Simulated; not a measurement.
# Sm3Pd3Pb3, LDA: a self-consistent calculation at fixed positions

Program: an electronic-structure code (development build), plane waves with its own PAW datasets. The cell is a known structure type with other elements put in, then strained and with its atoms displaced. It was generated, and needn't be a real material.

## Input

Lengths are in Å, energies in eV and positions fractional. Keys for the starting density, mixing and convergence are left out.

```yaml
crystal:
  lattice:
    - [8.23386, 0.154714, 0.021597]
    - [-3.982944, 6.775587, -0.152785]
    - [0.010656, -0.080891, 3.683395]
  atoms:
    - { symbol: Sm, position: [0.600097, 0.001052, 0.509592] }
    - { symbol: Sm, position: [0.387469, 0.419496, 0.511996] }
    - { symbol: Sm, position: [0.985694, 0.579233, 0.482818] }
    - { symbol: Pd, position: [0.99341, 0.975004, 0.543409] }
    - { symbol: Pb, position: [0.263498, 0.98833, 0.929976] }
    - { symbol: Pb, position: [0.764492, 0.757284, 0.046474] }
    - { symbol: Pb, position: [0.980398, 0.237194, 0.948919] }
    - { symbol: Pd, position: [0.296973, 0.647732, 0.965622] }
    - { symbol: Pd, position: [0.688243, 0.325896, 0.975402] }
kpoints:
  mp_grid: { grid: [3, 3, 5], shift: [0.0, 0.5, 0.5] }
magnetization:
  spin_polarized: false
scf:
  occupations: { method: fermi_dirac, width: 0.1073 }
  lower_state_search: "off"
hamiltonian:
  pseudopotentials: { kind: paw }
  xc: lda
basis:
  ecutwfc: 420
```

## Result

- Free energy: -79479.0332 eV per cell, -8831.0037 eV per atom (its zero depends on the PAW datasets)
- Energy extrapolated to zero smearing: -79477.6816 eV per cell
- Valence electrons: 144
- k-points at the start of the run: 23
- Spin: not polarised

Electrons near each atom are the smooth valence density's integral over a sphere (radii in Å: Sm 1.40, Pd 1.40, Pb 1.40). The spheres may overlap, only waves up to 11 Å⁻¹ are summed, and the values aren't ionic charges.

| Atom | Electrons |
|---|---|
| Sm 1 | 13.76 |
| Sm 2 | 13.71 |
| Sm 3 | 13.80 |
| Pd 4 | 17.61 |
| Pb 5 | 12.19 |
| Pb 6 | 12.26 |
| Pb 7 | 12.26 |
| Pd 8 | 17.33 |
| Pd 9 | 17.31 |

Long-wave Fourier components of the smooth valence density, as its integral over the cell times exp(-iG·r), in electrons:

| h k l | d, Å | Re | Im |
|---|---|---|---|
| 1 0 0 | 7.176 | 9.76 | 2.09 |
| 1 -1 0 | 6.936 | -3.61 | 1.61 |
| 0 1 0 | 6.844 | 2.07 | 1.88 |
| 2 -1 0 | 4.115 | 19.2 | -5.45 |
| 1 1 0 | 4.057 | 18.2 | 9.74 |
| 1 -2 0 | 3.927 | 15.0 | -6.38 |
| 0 0 1 | 3.681 | 8.00 | 13.0 |
| 2 0 0 | 3.588 | -1.52 | 6.62 |
| 2 -2 0 | 3.468 | 14.4 | 2.27 |
| 0 2 0 | 3.422 | 12.9 | 2.69 |
| 0 1 -1 | 3.301 | -14.0 | -7.61 |
| 1 0 -1 | 3.297 | -13.5 | -1.52 |
| 1 -1 1 | 3.289 | -15.2 | -1.65 |
| 1 0 1 | 3.253 | -0.70 | 2.27 |

This state isn't known to be the ground state.
